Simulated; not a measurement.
# N6La3V2, PBE: a self-consistent calculation at fixed positions

Program: an electronic-structure code (development build), plane waves with its own PAW datasets. The cell is strained, with displaced atoms. It was generated, and needn't be a real material.

## Input

Lengths are in Å, energies in eV and positions fractional. Keys for the starting density, mixing and convergence are left out.

```yaml
crystal:
  lattice:
    - [-0.002546, 3.942337, 0.064567]
    - [3.813649, -0.002546, 0.067202]
    - [1.73161, 1.802772, -9.712232]
  atoms:
    - { symbol: "N", position: [0.927848, 0.44741, 0.176079] }
    - { symbol: "N", position: [0.429627, 0.913212, 0.168072] }
    - { symbol: "N", position: [0.09857, 0.595488, 0.815985] }
    - { symbol: "N", position: [0.59495, 0.10521, 0.831938] }
    - { symbol: La, position: [0.019477, 0.004072, 0.002976] }
    - { symbol: V, position: [0.390854, 0.409866, 0.202247] }
    - { symbol: V, position: [0.613036, 0.577306, 0.799977] }
    - { symbol: "N", position: [0.302767, 0.318374, 0.392505] }
    - { symbol: "N", position: [0.695452, 0.698155, 0.607087] }
    - { symbol: La, position: [0.827046, 0.820672, 0.367707] }
    - { symbol: La, position: [0.187918, 0.208449, 0.636237] }
kpoints:
  mp_grid: { grid: [5, 5, 2], shift: [0.0, 0.5, 0.0] }
magnetization:
  spin_polarized: false
scf:
  occupations: { method: fermi_dirac }
  lower_state_search: "off"
hamiltonian:
  pseudopotentials: { kind: paw }
  xc: pbe
basis:
  ecutwfc: 420
```

## Result

- Free energy: -26892.7104 eV per cell, -2444.7919 eV per atom (its zero depends on the PAW datasets)
- Energy extrapolated to zero smearing: -26892.6625 eV per cell
- Valence electrons: 89
- k-points at the start of the run: 26
- Spin: not polarised

Electrons near each atom are the smooth valence density's integral over a sphere (radii in Å: N 1.02, La 1.40, V 1.40). The spheres may overlap, only waves up to 11 Å⁻¹ are summed, and the values aren't ionic charges.

| Atom | Electrons |
|---|---|
| N 1 | 4.93 |
| N 2 | 4.94 |
| N 3 | 4.92 |
| N 4 | 4.97 |
| La 5 | 8.37 |
| V 6 | 13.45 |
| V 7 | 13.52 |
| N 8 | 4.87 |
| N 9 | 4.86 |
| La 10 | 8.35 |
| La 11 | 8.36 |

Long-wave Fourier components of the smooth valence density, as its integral over the cell times exp(-iG·r), in electrons:

| h k l | d, Å | Re | Im |
|---|---|---|---|
| 0 0 1 | 9.770 | 5.55 | 0.02 |
| 0 0 2 | 4.885 | -20.2 | -0.29 |
| 1 0 0 | 3.888 | -6.78 | -0.84 |
| 1 0 1 | 3.838 | -8.84 | -0.65 |
| 0 1 0 | 3.767 | -10.4 | -0.44 |
| 0 1 1 | 3.717 | -4.55 | -0.91 |
| 1 0 -1 | 3.423 | 8.15 | -0.13 |
| 0 1 -1 | 3.342 | 5.83 | 0.54 |
| 1 0 2 | 3.323 | 5.58 | -0.14 |
| 0 0 3 | 3.256 | -13.0 | -0.77 |
| 0 1 2 | 3.240 | 11.2 | 0.47 |
| 1 0 -2 | 2.822 | 18.5 | -0.03 |
| 0 1 -2 | 2.778 | 18.9 | 0.11 |
| 1 -1 0 | 2.743 | 19.1 | -0.68 |

This state isn't known to be the ground state.
